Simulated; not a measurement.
# Rb4Cu2Cl8, PBE +U: a self-consistent calculation at fixed positions

Program: an electronic-structure code (development build), plane waves with its own PAW datasets. The cell is a slab in vacuum. It was generated, and needn't be a real material.

## Input

Lengths are in Å, energies in eV and positions fractional. Keys for the starting density, mixing and convergence are left out.

```yaml
crystal:
  lattice:
    - [10.940556, 0.0, 0.0]
    - [2.146717, 6.692896, 0.0]
    - [0.0, 0.0, 21.07017941]
  atoms:
    - { symbol: Rb, position: [0.67778, 0.662639, 0.41216889] }
    - { symbol: Rb, position: [0.179336, 0.906239, 0.42235017] }
    - { symbol: Rb, position: [0.993873, 0.474551, 0.53354586] }
    - { symbol: Rb, position: [0.469704, 0.250254, 0.53182813] }
    - { symbol: Cu, position: [0.830738, 0.093506, 0.4752316], spin: 1.0 }
    - { symbol: Cu, position: [0.644998, 0.672431, 0.59658626], spin: 1.0 }
    - { symbol: Cl, position: [0.711149, 0.35237, 0.53178909] }
    - { symbol: Cl, position: [0.947872, 0.282134, 0.40341375] }
    - { symbol: Cl, position: [0.922347, 0.819612, 0.41960945] }
    - { symbol: Cl, position: [0.715498, 0.862777, 0.543128] }
    - { symbol: Cl, position: [0.017653, 0.971356, 0.54151464] }
    - { symbol: Cl, position: [0.432486, 0.790964, 0.51778038] }
    - { symbol: Cl, position: [0.64264, 0.17176, 0.40348465] }
    - { symbol: Cl, position: [0.217851, 0.416976, 0.42257803] }
kpoints:
  mp_grid: { grid: [2, 3, 1], shift: [0.0, 0.0, 0.0] }
magnetization:
  spin_polarized: true
scf:
  occupations: { method: fermi_dirac }
  lower_state_search: "off"
hamiltonian:
  pseudopotentials: { kind: paw }
  xc: pbe
  hubbard:
    projectors: all-electron-ortho-atomic
    sites: [{ species: Cu, l: d, u_eff: 4.69 }]
efield:
  axis: 3
  dipole_correction: true
  amplitude: 0.119
basis:
  ecutwfc: 420
```

## Result

- Free energy: -34969.7206 eV per cell, -2497.8372 eV per atom (its zero depends on the PAW datasets)
- Energy extrapolated to zero smearing: -34969.6181 eV per cell
- Valence electrons: 130
- k-points at the start of the run: 4
- Spin: collinear
- Total spin moment of the cell: about 1.4 μB

Electrons near each atom are the smooth valence density's integral over a sphere (radii in Å: Rb 1.40, Cu 1.40, Cl 1.28). The spheres may overlap, only waves up to 11 Å⁻¹ are summed, and the values aren't ionic charges. The spin moments are the program's own, from other spheres that don't overlap.

| Atom | Electrons | Spin moment, μB |
|---|---|---|
| Rb 1 | 7.45 | 0.00 |
| Rb 2 | 7.47 | 0.00 |
| Rb 3 | 7.45 | 0.00 |
| Rb 4 | 7.46 | 0.00 |
| Cu 5 | 18.53 | 0.42 |
| Cu 6 | 18.38 | 0.01 |
| Cl 7 | 6.27 | 0.04 |
| Cl 8 | 6.14 | 0.17 |
| Cl 9 | 6.21 | 0.11 |
| Cl 10 | 6.33 | 0.01 |
| Cl 11 | 6.18 | 0.10 |
| Cl 12 | 6.15 | 0.02 |
| Cl 13 | 6.15 | 0.13 |
| Cl 14 | 6.10 | 0.19 |

Long-wave Fourier components of the smooth valence density, as its integral over the cell times exp(-iG·r), in electrons:

| h k l | d, Å | Re | Im |
|---|---|---|---|
| 0 0 1 | 21.070 | -117 | -6.19 |
| 0 0 2 | 10.535 | 83.9 | 8.99 |
| 1 0 0 | 10.418 | 4.76 | 42.9 |
| 1 0 1 | 9.339 | -10.3 | -50.0 |
| 1 0 -1 | 9.339 | -0.17 | -26.4 |
| 1 0 2 | 7.408 | 14.8 | 46.0 |
| 1 0 -2 | 7.408 | -2.10 | 6.64 |
| 0 0 3 | 7.023 | -41.9 | -7.09 |
| 0 1 0 | 6.693 | 8.54 | 5.49 |
| 1 1 0 | 6.626 | 8.58 | -6.93 |
| 0 1 1 | 6.379 | -19.8 | -9.98 |
| 0 1 -1 | 6.379 | 0.87 | 3.53 |
| 1 1 1 | 6.321 | 0.17 | -3.20 |
| 1 1 -1 | 6.321 | -19.1 | 11.7 |

This state isn't known to be the ground state.
